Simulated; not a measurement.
# Sr2In2S4O2, RPBE: a self-consistent calculation at fixed positions

Program: an electronic-structure code (development build), plane waves with its own PAW datasets. The cell is a known structure type with other elements put in, at an estimated volume, with no exact symmetry. It was generated, and needn't be a real material.

## Input

Lengths are in Å, energies in eV and positions fractional. Keys for the starting density, mixing and convergence are left out.

```yaml
crystal:
  lattice:
    - [4.1380759, -0.00879001, 0.01698535]
    - [-0.00879299, 3.97199493, -0.0287517]
    - [0.0541647, -0.09165378, 13.35368371]
  atoms:
    - { symbol: Sr, position: [0.272137, 0.263872, 0.100766] }
    - { symbol: Sr, position: [0.711939, 0.754083, 0.917383] }
    - { symbol: In, position: [0.202187, 0.278949, 0.598232] }
    - { symbol: In, position: [0.796244, 0.75314, 0.384446] }
    - { symbol: S, position: [0.194689, 0.224857, 0.397552] }
    - { symbol: S, position: [0.721134, 0.809746, 0.587265] }
    - { symbol: S, position: [0.312352, 0.274315, 0.79516] }
    - { symbol: S, position: [0.704431, 0.798357, 0.197784] }
    - { symbol: O, position: [0.701075, 0.221635, 0.992383] }
    - { symbol: O, position: [0.280442, 0.767048, 0.989667] }
kpoints:
  mp_grid: { grid: [4, 5, 2], shift: [0.5, 0.0, 0.0] }
magnetization:
  spin_polarized: false
scf:
  occupations: { method: gaussian, width: 0.1972 }
  lower_state_search: "off"
hamiltonian:
  pseudopotentials: { kind: paw }
  xc: rpbe
basis:
  ecutwfc: 420
```

## Result

- Free energy: -23078.8882 eV per cell, -2307.8888 eV per atom (its zero depends on the PAW datasets)
- Energy extrapolated to zero smearing: -23078.8030 eV per cell
- Valence electrons: 82
- k-points at the start of the run: 20
- Spin: not polarised

Electrons near each atom are the smooth valence density's integral over a sphere (radii in Å: Sr 1.40, In 1.40, S 1.32, O 0.95). The spheres may overlap, only waves up to 11 Å⁻¹ are summed, and the values aren't ionic charges.

| Atom | Electrons |
|---|---|
| Sr 1 | 8.16 |
| Sr 2 | 8.54 |
| In 3 | 11.23 |
| In 4 | 11.34 |
| S 5 | 5.30 |
| S 6 | 5.23 |
| S 7 | 5.06 |
| S 8 | 5.24 |
| O 9 | 5.60 |
| O 10 | 5.59 |

Long-wave Fourier components of the smooth valence density, as its integral over the cell times exp(-iG·r), in electrons:

| h k l | d, Å | Re | Im |
|---|---|---|---|
| 0 0 1 | 13.352 | 2.22 | -1.67 |
| 0 0 2 | 6.676 | 18.4 | 1.11 |
| 0 0 3 | 4.451 | 11.8 | 3.43 |
| 1 0 0 | 4.138 | -1.51 | 0.22 |
| 0 1 0 | 3.972 | 2.19 | -0.02 |
| 1 0 1 | 3.962 | -2.75 | -1.41 |
| 1 0 -1 | 3.943 | -17.0 | 2.61 |
| 0 1 -1 | 3.822 | -6.37 | 2.94 |
| 0 1 1 | 3.792 | 8.19 | -0.73 |
| 1 0 2 | 3.530 | -16.3 | 0.90 |
| 1 0 -2 | 3.504 | 15.7 | -1.02 |
| 0 1 -2 | 3.435 | 17.9 | -0.76 |
| 0 1 2 | 3.392 | -15.5 | 1.02 |
| 0 0 4 | 3.338 | -14.0 | 0.08 |

This state isn't known to be the ground state.
